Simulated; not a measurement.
# Mg2Ge2O6, PBE: a self-consistent calculation at fixed positions

Program: an electronic-structure code (development build), plane waves with its own PAW datasets. The cell is disordered. It was generated, and needn't be a real material.

## Input

Lengths are in Å, energies in eV and positions fractional. Keys for the starting density, mixing and convergence are left out.

```yaml
crystal:
  lattice:
    - [5.234525, 0.320274, 0.578859]
    - [-0.353354, 5.167345, 0.030174]
    - [-0.796111, 0.037415, 3.984832]
  atoms:
    - { symbol: Mg, position: [0.379988, 0.252506, 0.491823] }
    - { symbol: Mg, position: [0.690602, 0.67388, 0.723733] }
    - { symbol: Ge, position: [0.046238, 0.629433, 0.305457] }
    - { symbol: Ge, position: [0.851873, 0.175196, 0.773674] }
    - { symbol: O, position: [0.439777, 0.973656, 0.949797] }
    - { symbol: O, position: [0.704639, 0.402464, 0.189143] }
    - { symbol: O, position: [0.198174, 0.375939, 0.95887] }
    - { symbol: O, position: [0.159356, 0.732967, 0.814502] }
    - { symbol: O, position: [0.429665, 0.655297, 0.152715] }
    - { symbol: O, position: [0.140245, 0.007124, 0.11921] }
kpoints:
  mp_grid: { grid: [4, 4, 5], shift: [0.0, 0.5, 0.0] }
magnetization:
  spin_polarized: false
scf:
  occupations: { method: fermi_dirac }
  lower_state_search: "off"
hamiltonian:
  pseudopotentials: { kind: paw }
  xc: pbe
basis:
  ecutwfc: 420
```

## Result

- Free energy: -15825.3248 eV per cell, -1582.5325 eV per atom (its zero depends on the PAW datasets)
- Energy extrapolated to zero smearing: -15825.2475 eV per cell
- Valence electrons: 84
- k-points at the start of the run: 40
- Spin: not polarised

Electrons near each atom are the smooth valence density's integral over a sphere (radii in Å: Mg 1.40, Ge 1.40, O 0.95). The spheres may overlap, only waves up to 11 Å⁻¹ are summed, and the values aren't ionic charges.

| Atom | Electrons |
|---|---|
| Mg 1 | 9.02 |
| Mg 2 | 9.02 |
| Ge 3 | 13.07 |
| Ge 4 | 12.81 |
| O 5 | 5.47 |
| O 6 | 5.54 |
| O 7 | 5.52 |
| O 8 | 5.50 |
| O 9 | 5.49 |
| O 10 | 5.53 |

Long-wave Fourier components of the smooth valence density, as the integral over the cell of the density times exp(-iG·r), in electrons:

| h k l | d, Å | Re | Im |
|---|---|---|---|
| 1 0 0 | 5.256 | 5.95 | -4.58 |
| 0 1 0 | 5.177 | -7.98 | 0.58 |
| 0 0 1 | 4.047 | 8.81 | 3.16 |
| 1 -1 0 | 3.696 | -5.55 | -4.36 |
| 1 1 0 | 3.681 | 1.65 | 0.98 |
| 1 0 -1 | 3.349 | 13.2 | -1.84 |
| 0 1 1 | 3.232 | 10.8 | 13.0 |
| 0 1 -1 | 3.146 | -0.64 | -7.37 |
| 1 0 1 | 3.081 | -11.1 | -4.64 |
| 1 -1 -1 | 2.845 | 8.25 | 4.15 |
| 1 1 -1 | 2.780 | 1.47 | -12.8 |
| 1 1 1 | 2.670 | 13.0 | -8.87 |
| 2 0 0 | 2.628 | -3.08 | -0.60 |
| 1 -1 1 | 2.626 | -18.0 | 12.6 |

This state isn't known to be the ground state.
